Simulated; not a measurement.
# Te6Rb2Hf2Ag2, PBEsol: a self-consistent calculation at fixed positions

Program: an electronic-structure code (development build), plane waves with its own PAW datasets. The cell is strained, with displaced atoms. It was generated, and needn't be a real material.

## Input

Lengths are in Å, energies in eV and positions fractional. Keys for the starting density, mixing and convergence are left out.

```yaml
crystal:
  lattice:
    - [8.777095, -0.02569, 0.035729]
    - [-0.01204, 4.086679, 0.018675]
    - [-3.842938, 0.056165, 9.75333]
  atoms:
    - { symbol: Te, position: [0.093121, 0.762763, 0.858975] }
    - { symbol: Te, position: [0.900914, 0.267574, 0.135302] }
    - { symbol: Rb, position: [0.746456, 0.249389, 0.712664] }
    - { symbol: Rb, position: [0.248576, 0.743382, 0.294859] }
    - { symbol: Te, position: [0.455577, 0.259359, 0.131511] }
    - { symbol: Te, position: [0.538635, 0.739966, 0.874866] }
    - { symbol: Hf, position: [0.706074, 0.7916, 0.164066] }
    - { symbol: Hf, position: [0.303308, 0.239682, 0.833426] }
    - { symbol: Te, position: [0.72296, 0.718461, 0.424979] }
    - { symbol: Te, position: [0.266091, 0.243515, 0.555403] }
    - { symbol: Ag, position: [0.066951, 0.757303, 0.61032] }
    - { symbol: Ag, position: [0.917783, 0.257765, 0.386085] }
kpoints:
  mp_grid: { grid: [3, 5, 2], shift: [0.5, 0.5, 0.5] }
magnetization:
  spin_polarized: false
scf:
  occupations: { method: fermi_dirac }
  lower_state_search: "off"
hamiltonian:
  pseudopotentials: { kind: paw }
  xc: pbesol
basis:
  ecutwfc: 420
```

## Result

- Free energy: -94091.9210 eV per cell, -7840.9934 eV per atom (its zero depends on the PAW datasets)
- Energy extrapolated to zero smearing: -94091.9158 eV per cell
- Valence electrons: 204
- k-points at the start of the run: 15
- Spin: not polarised

Electrons near each atom are the smooth valence density's integral over a sphere (radii in Å: Te 1.40, Rb 1.40, Hf 1.40, Ag 1.40). The spheres may overlap, only waves up to 11 Å⁻¹ are summed, and the values aren't ionic charges.

| Atom | Electrons |
|---|---|
| Te 1 | 14.31 |
| Te 2 | 14.34 |
| Rb 3 | 7.48 |
| Rb 4 | 7.49 |
| Te 5 | 14.25 |
| Te 6 | 14.31 |
| Hf 7 | 24.05 |
| Hf 8 | 23.96 |
| Te 9 | 14.25 |
| Te 10 | 14.21 |
| Ag 11 | 18.17 |
| Ag 12 | 18.21 |

Long-wave Fourier components of the smooth valence density, as its integral over the cell times exp(-iG·r), in electrons:

| h k l | d, Å | Re | Im |
|---|---|---|---|
| 0 0 1 | 9.769 | 6.04 | -1.80 |
| 1 0 0 | 8.179 | 8.88 | 1.73 |
| 1 0 -1 | 7.821 | -85.7 | 0.75 |
| 1 0 1 | 5.383 | 20.8 | 1.05 |
| 1 0 -2 | 5.083 | -11.4 | 0.72 |
| 0 0 2 | 4.884 | -15.0 | 2.32 |
| 2 0 -1 | 4.381 | -5.48 | -2.39 |
| 2 0 0 | 4.090 | -20.9 | 2.83 |
| 0 1 0 | 4.087 | 2.77 | -0.83 |
| 2 0 -2 | 3.911 | 17.3 | 0.08 |
| 0 1 1 | 3.782 | 4.15 | 0.88 |
| 0 1 -1 | 3.758 | 3.22 | -0.34 |
| 1 -1 0 | 3.659 | 27.5 | -1.95 |
| 1 1 0 | 3.652 | -28.4 | 1.02 |

This state isn't known to be the ground state.
